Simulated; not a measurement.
# O6CoClSr2, RPBE: a self-consistent calculation at fixed positions

Program: an electronic-structure code (development build), plane waves with its own PAW datasets. The cell is a slab in vacuum. It was generated, and needn't be a real material.

## Input

Lengths are in Å, energies in eV and positions fractional. Keys for the starting density, mixing and convergence are left out.

```yaml
crystal:
  lattice:
    - [9.862317, 0.0, 0.0]
    - [1.612908, -5.475589, 0.0]
    - [0.0, 0.0, 18.91472978]
  atoms:
    - { symbol: O, position: [0.438605, 0.351697, 0.4937159] }
    - { symbol: O, position: [0.657707, 0.522145, 0.53877405] }
    - { symbol: O, position: [0.12876, 0.004647, 0.53924432] }
    - { symbol: O, position: [0.898871, 0.827837, 0.49221189] }
    - { symbol: Co, position: [0.279721, 0.177852, 0.51449558] }
    - { symbol: Cl, position: [0.561329, 0.528424, 0.44938522] }
    - { symbol: Sr, position: [0.92267, 0.352688, 0.48312012] }
    - { symbol: Sr, position: [0.645897, 0.994863, 0.55061478] }
    - { symbol: O, position: [0.4248, 0.843904, 0.4809253] }
    - { symbol: O, position: [0.144454, 0.50172, 0.54835224] }
kpoints:
  mp_grid: { grid: [2, 4, 1], shift: [0.5, 0.0, 0.0] }
magnetization:
  spin_polarized: false
scf:
  occupations: { method: fermi_dirac }
  lower_state_search: "off"
hamiltonian:
  pseudopotentials: { kind: paw }
  xc: rpbe
efield:
  axis: 3
  dipole_correction: true
basis:
  ecutwfc: 420
```

## Result

- Free energy: -16718.8149 eV per cell, -1671.8815 eV per atom (its zero depends on the PAW datasets)
- Energy extrapolated to zero smearing: -16718.5573 eV per cell
- Valence electrons: 80
- k-points at the start of the run: 4
- Spin: not polarised

Electrons near each atom are the smooth valence density's integral over a sphere (radii in Å: O 0.95, Co 1.39, Cl 1.28, Sr 1.40). The spheres may overlap, only waves up to 11 Å⁻¹ are summed, and the values aren't ionic charges.

| Atom | Electrons |
|---|---|
| O 1 | 5.43 |
| O 2 | 5.46 |
| O 3 | 5.31 |
| O 4 | 5.38 |
| Co 5 | 16.20 |
| Cl 6 | 6.15 |
| Sr 7 | 7.93 |
| Sr 8 | 7.94 |
| O 9 | 5.39 |
| O 10 | 5.28 |

Long-wave Fourier components of the smooth valence density, as its integral over the cell times exp(-iG·r), in electrons:

| h k l | d, Å | Re | Im |
|---|---|---|---|
| 0 0 1 | 18.915 | -77.4 | 4.84 |
| 1 0 0 | 9.460 | -7.90 | -8.15 |
| 0 0 2 | 9.457 | 70.1 | -9.05 |
| 1 0 1 | 8.461 | 9.07 | 9.57 |
| 1 0 -1 | 8.461 | 5.83 | 7.15 |
| 1 0 2 | 6.688 | -9.37 | -11.1 |
| 1 0 -2 | 6.688 | -3.10 | -6.70 |
| 0 0 3 | 6.305 | -59.4 | 12.1 |
| 0 1 0 | 5.476 | 1.06 | -12.1 |
| 1 1 0 | 5.454 | -13.0 | -7.62 |
| 0 1 1 | 5.260 | 0.12 | 14.8 |
| 0 1 -1 | 5.260 | -2.58 | 9.21 |
| 1 0 3 | 5.247 | 9.03 | 12.2 |
| 1 0 -3 | 5.247 | 0.10 | 6.79 |

This state isn't known to be the ground state.
